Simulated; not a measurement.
# Rh2O4, PBE +U: a self-consistent calculation at fixed positions

Program: an electronic-structure code (development build), plane waves with its own PAW datasets. The cell is a known structure type with other elements put in, at an estimated volume. It was generated, and needn't be a real material.

## Input

Lengths are in Å, energies in eV and positions fractional. Keys for the starting density, mixing and convergence are left out.

```yaml
crystal:
  lattice:
    - [4.62215474, 0.0, 0.0]
    - [0.0, 4.62215474, 0.0]
    - [0.0, 0.0, 3.03838117]
  atoms:
    - { symbol: Rh, position: [0.0, 0.0, 0.0], spin: 5.0 }
    - { symbol: Rh, position: [0.5, 0.5, 0.5], spin: -5.0 }
    - { symbol: O, position: [0.304, 0.304, 0.0] }
    - { symbol: O, position: [0.696, 0.696, 0.0] }
    - { symbol: O, position: [0.804, 0.196, 0.5] }
    - { symbol: O, position: [0.196, 0.804, 0.5] }
kpoints:
  mp_grid: { grid: [4, 4, 6], shift: [0.0, 0.0, 0.5] }
magnetization:
  spin_polarized: true
scf:
  occupations: { method: gaussian, width: 0.0235 }
hamiltonian:
  pseudopotentials: { kind: paw }
  xc: pbe
  hubbard:
    projectors: all-electron-ortho-atomic
    sites: [{ species: Rh, l: d, u_eff: 3.2 }]
basis:
  ecutwfc: 420
```

## Result

- Free energy: -15065.6679 eV per cell, -2510.9447 eV per atom (its zero depends on the PAW datasets)
- Energy extrapolated to zero smearing: -15065.6676 eV per cell
- Valence electrons: 58
- k-points at the start of the run: 21
- Spin: collinear
- Total spin moment of the cell: about -1.7 μB

Electrons near each atom are the smooth valence density's integral over a sphere (radii in Å: Rh 1.40, O 0.95). The spheres may overlap, only waves up to 11 Å⁻¹ are summed, and the values aren't ionic charges. The spin moments are the program's own, from other spheres that don't overlap.

| Atom | Electrons | Spin moment, μB |
|---|---|---|
| Rh 1 | 16.84 | -0.33 |
| Rh 2 | 16.84 | -0.33 |
| O 3 | 5.66 | -0.21 |
| O 4 | 5.66 | -0.21 |
| O 5 | 5.66 | -0.21 |
| O 6 | 5.66 | -0.21 |

Long-wave Fourier components of the smooth valence density, as its integral over the cell times exp(-iG·r), in electrons:

| h k l | d, Å | Re | Im |
|---|---|---|---|
| 1 1 0 | 3.268 | 24.4 | 0.00 |
| 1 -1 0 | 3.268 | 24.4 | 0.00 |
| 0 1 1 | 2.539 | 12.9 | 0.00 |
| 0 1 -1 | 2.539 | 12.9 | 0.00 |
| 1 0 1 | 2.539 | 12.9 | 0.00 |
| 1 0 -1 | 2.539 | 12.9 | 0.00 |
| 0 2 0 | 2.311 | 5.30 | 0.00 |
| 2 0 0 | 2.311 | 5.30 | 0.00 |
| 1 1 1 | 2.225 | -12.0 | 0.00 |
| 1 1 -1 | 2.225 | -12.0 | 0.00 |
| 1 -1 1 | 2.225 | 12.0 | 0.00 |
| 1 -1 -1 | 2.225 | 12.0 | 0.00 |
| 1 2 0 | 2.067 | 7.41 | 0.00 |
| 1 -2 0 | 2.067 | -7.41 | 0.00 |

This state isn't known to be the ground state.
